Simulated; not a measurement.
# Ba2Ge2Ag4Se8, LDA: a self-consistent calculation at fixed positions

Program: an electronic-structure code (development build), plane waves with its own PAW datasets. The cell is a slab in vacuum. It was generated, and needn't be a real material.

## Input

Lengths are in Å, energies in eV and positions fractional. Keys for the starting density, mixing and convergence are left out.

```yaml
crystal:
  lattice:
    - [6.510619, 0.0, 0.0]
    - [-2.31516, -6.255947, 0.0]
    - [0.0, 0.0, 28.46505731]
  atoms:
    - { symbol: Ba, position: [0.735327, 0.242658, 0.4357787] }
    - { symbol: Ba, position: [0.286017, 0.55141, 0.64367307] }
    - { symbol: Ge, position: [0.401127, 0.555637, 0.34028676] }
    - { symbol: Ge, position: [0.975105, 0.908496, 0.53942472] }
    - { symbol: Ag, position: [0.358371, 0.611568, 0.47695678] }
    - { symbol: Ag, position: [0.887992, 0.017942, 0.66949674] }
    - { symbol: Ag, position: [0.095385, 0.883665, 0.39717758] }
    - { symbol: Ag, position: [0.655215, 0.26186, 0.59685919] }
    - { symbol: Se, position: [0.443925, 0.937213, 0.35767217] }
    - { symbol: Se, position: [0.017529, 0.305338, 0.53900539] }
    - { symbol: Se, position: [0.746268, 0.757479, 0.45714655] }
    - { symbol: Se, position: [0.372773, 0.168396, 0.65809309] }
    - { symbol: Se, position: [0.245848, 0.33391, 0.39957152] }
    - { symbol: Se, position: [0.775744, 0.66958, 0.61038264] }
    - { symbol: Se, position: [0.776496, 0.592309, 0.33050327] }
    - { symbol: Se, position: [0.424365, 0.946754, 0.53315182] }
kpoints:
  mp_grid: { grid: [3, 3, 1], shift: [0.5, 0.5, 0.0] }
magnetization:
  spin_polarized: false
scf:
  occupations: { method: fermi_dirac }
hamiltonian:
  pseudopotentials: { kind: paw }
  xc: lda
basis:
  ecutwfc: 420
efield:
  axis: 3
  dipole_correction: true
```

## Result

- Free energy: -92892.2932 eV per cell, -5805.7683 eV per atom (its zero depends on the PAW datasets)
- Energy extrapolated to zero smearing: -92892.1717 eV per cell
- Valence electrons: 252
- k-points at the start of the run: 5
- Spin: not polarised

Electrons near each atom are the smooth valence density's integral over a sphere (radii in Å: Ba 1.40, Ge 1.40, Ag 1.40, Se 1.40). The spheres may overlap, only waves up to 11 Å⁻¹ are summed, and the values aren't ionic charges.

| Atom | Electrons |
|---|---|
| Ba 1 | 7.32 |
| Ba 2 | 7.35 |
| Ge 3 | 12.95 |
| Ge 4 | 12.55 |
| Ag 5 | 17.99 |
| Ag 6 | 17.83 |
| Ag 7 | 17.99 |
| Ag 8 | 18.03 |
| Se 9 | 14.96 |
| Se 10 | 14.88 |
| Se 11 | 14.97 |
| Se 12 | 15.01 |
| Se 13 | 15.06 |
| Se 14 | 14.95 |
| Se 15 | 14.83 |
| Se 16 | 14.81 |

Long-wave Fourier components of the smooth valence density, as its integral over the cell times exp(-iG·r), in electrons:

| h k l | d, Å | Re | Im |
|---|---|---|---|
| 0 0 1 | 28.465 | -192 | -0.57 |
| 0 0 2 | 14.232 | 61.3 | 1.52 |
| 0 0 3 | 9.488 | 43.1 | -1.50 |
| 0 0 4 | 7.116 | -60.4 | -1.52 |
| 0 1 0 | 6.256 | 11.2 | 16.0 |
| 0 1 1 | 6.110 | 21.0 | 8.54 |
| 0 1 -1 | 6.110 | -38.4 | -36.7 |
| 1 0 0 | 6.106 | -10.9 | 2.12 |
| 1 0 1 | 5.970 | -12.4 | 11.8 |
| 1 0 -1 | 5.970 | 24.0 | -11.2 |
| 0 1 2 | 5.727 | -32.4 | -9.39 |
| 0 1 -2 | 5.727 | 38.9 | 30.2 |
| 0 0 5 | 5.693 | 12.1 | 7.33 |
| 1 0 2 | 5.611 | 36.0 | -15.1 |

This state isn't known to be the ground state.
